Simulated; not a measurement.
# SeO2Y2, B3LYP5: a self-consistent calculation at fixed positions

Program: an electronic-structure code (development build), plane waves with its own PAW datasets. The cell is a known structure type with other elements put in, at an estimated volume. It was generated, and needn't be a real material.

## Input

Lengths are in Å, energies in eV and positions fractional. Keys for the starting density, mixing and convergence are left out.

```yaml
crystal:
  lattice:
    - [3.836905, 0.0, 0.0]
    - [-1.918452, 3.322861, 0.0]
    - [0.0, 0.0, 6.790123]
  atoms:
    - { symbol: Se, position: [0.0, 0.0, 0.0] }
    - { symbol: O, position: [0.3333, 0.6667, 0.62] }
    - { symbol: O, position: [0.6667, 0.3333, 0.38] }
    - { symbol: "Y", position: [0.3333, 0.6667, 0.29] }
    - { symbol: "Y", position: [0.6667, 0.3333, 0.71] }
kpoints:
  mp_grid: { grid: [3, 3, 2], shift: [0, 0, 0] }
magnetization:
  spin_polarized: false
scf:
  occupations: { method: fermi_dirac, width: 0.1335 }
hamiltonian:
  pseudopotentials: { kind: paw }
  xc: b3lyp5
basis:
  ecutwfc: 420
```

## Result

The hybrid ran on the mesh above. Its free energy and density were then corrected to a 5×5×3 mesh, by adding the change that a BLYP run showed between the two meshes.

- Free energy: -14336.5442 eV per cell, -2867.3088 eV per atom (its zero depends on the PAW datasets)
- Valence electrons: 50
- k-points at the start of the run: 8
- Spin: not polarised

Electrons near each atom are the smooth valence density's integral over a sphere (radii in Å: Se 1.40, O 0.95, Y 1.40). The spheres may overlap, only waves up to 11 Å⁻¹ are summed, and the values aren't ionic charges.

| Atom | Electrons |
|---|---|
| Se 1 | 15.29 |
| O 2 | 5.77 |
| O 3 | 5.77 |
| Y 4 | 8.91 |
| Y 5 | 8.91 |

Long-wave Fourier components of the smooth valence density, as its integral over the cell times exp(-iG·r), in electrons:

| h k l | d, Å | Re | Im |
|---|---|---|---|
| 0 0 1 | 6.790 | 1.88 | 0.00 |
| 0 0 2 | 3.395 | 2.07 | 0.00 |
| 1 0 0 | 3.323 | 0.89 | 0.00 |
| 0 1 0 | 3.323 | 0.89 | 0.00 |
| 1 -1 0 | 3.323 | 0.88 | 0.00 |
| 0 1 1 | 2.985 | 19.0 | 0.00 |
| 0 1 -1 | 2.985 | 12.4 | 0.00 |
| 1 0 1 | 2.985 | 12.4 | 0.00 |
| 1 0 -1 | 2.985 | 19.0 | 0.00 |
| 1 -1 1 | 2.985 | 19.0 | 0.00 |
| 1 -1 -1 | 2.985 | 12.4 | 0.00 |
| 0 1 2 | 2.375 | 15.6 | 0.00 |
| 0 1 -2 | 2.375 | 8.98 | 0.00 |
| 1 0 2 | 2.375 | 8.98 | 0.00 |

This state isn't known to be the ground state.
